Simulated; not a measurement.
# SbNaO2, a composed functional: a self-consistent calculation at fixed positions

Program: an electronic-structure code (development build), plane waves with its own PAW datasets. The cell is a known structure type with other elements put in, then strained and with its atoms displaced. It was generated, and needn't be a real material.

## Input

Lengths are in Å, energies in eV and positions fractional. Keys for the starting density, mixing and convergence are left out.

```yaml
crystal:
  lattice:
    - [1.663776, 2.907582, -0.076005]
    - [-1.674308, 2.913663, 0.050156]
    - [-0.226275, -1.967594, 6.063248]
  atoms:
    - { symbol: Sb, position: [0.513973, 0.473026, 0.490816] }
    - { symbol: Na, position: [0.011089, 0.001063, 0.999522] }
    - { symbol: O, position: [0.227473, 0.242062, 0.71696] }
    - { symbol: O, position: [0.7499, 0.755426, 0.292982] }
kpoints:
  mp_grid: { grid: [6, 6, 3], shift: [0.5, 0.0, 0.0] }
magnetization:
  spin_polarized: false
scf:
  occupations: { method: cold, width: 0.014 }
  lower_state_search: "off"
hamiltonian:
  pseudopotentials: { kind: paw }
  xc: { exchange: { rpw86: 0.51, rpbe: 0.49 }, correlation: pbe }
basis:
  ecutwfc: 420
```

## Result

- Free energy: -9148.7074 eV per cell, -2287.1769 eV per atom (its zero depends on the PAW datasets)
- Energy extrapolated to zero smearing: -9148.7074 eV per cell
- Valence electrons: 36
- k-points at the start of the run: 54
- Spin: not polarised

Electrons near each atom are the smooth valence density's integral over a sphere (radii in Å: Sb 1.40, Na 1.40, O 0.95). The spheres may overlap, only waves up to 11 Å⁻¹ are summed, and the values aren't ionic charges.

| Atom | Electrons |
|---|---|
| Sb 1 | 13.01 |
| Na 2 | 8.27 |
| O 3 | 5.60 |
| O 4 | 5.65 |

Long-wave Fourier components of the smooth valence density, as the integral over the cell of the density times exp(-iG·r), in electrons:

| h k l | d, Å | Re | Im |
|---|---|---|---|
| 0 0 1 | 6.041 | -7.25 | -0.58 |
| 0 0 2 | 3.021 | 7.34 | 1.57 |
| 0 1 0 | 2.888 | -1.47 | -1.45 |
| 1 1 -1 | 2.878 | -0.88 | -0.62 |
| 1 0 0 | 2.820 | -1.28 | 0.28 |
| 1 0 -1 | 2.807 | 6.22 | -2.54 |
| 1 1 0 | 2.764 | 6.15 | -0.49 |
| 0 1 -1 | 2.711 | 6.20 | 0.51 |
| 0 1 1 | 2.511 | 21.1 | 1.49 |
| 1 1 -2 | 2.459 | 20.7 | 0.28 |
| 1 0 1 | 2.360 | 20.1 | -0.29 |
| 1 0 -2 | 2.339 | 1.84 | 1.34 |
| 1 1 1 | 2.259 | 1.44 | -1.26 |
| 0 1 -2 | 2.198 | 1.95 | -0.23 |

This state isn't known to be the ground state.
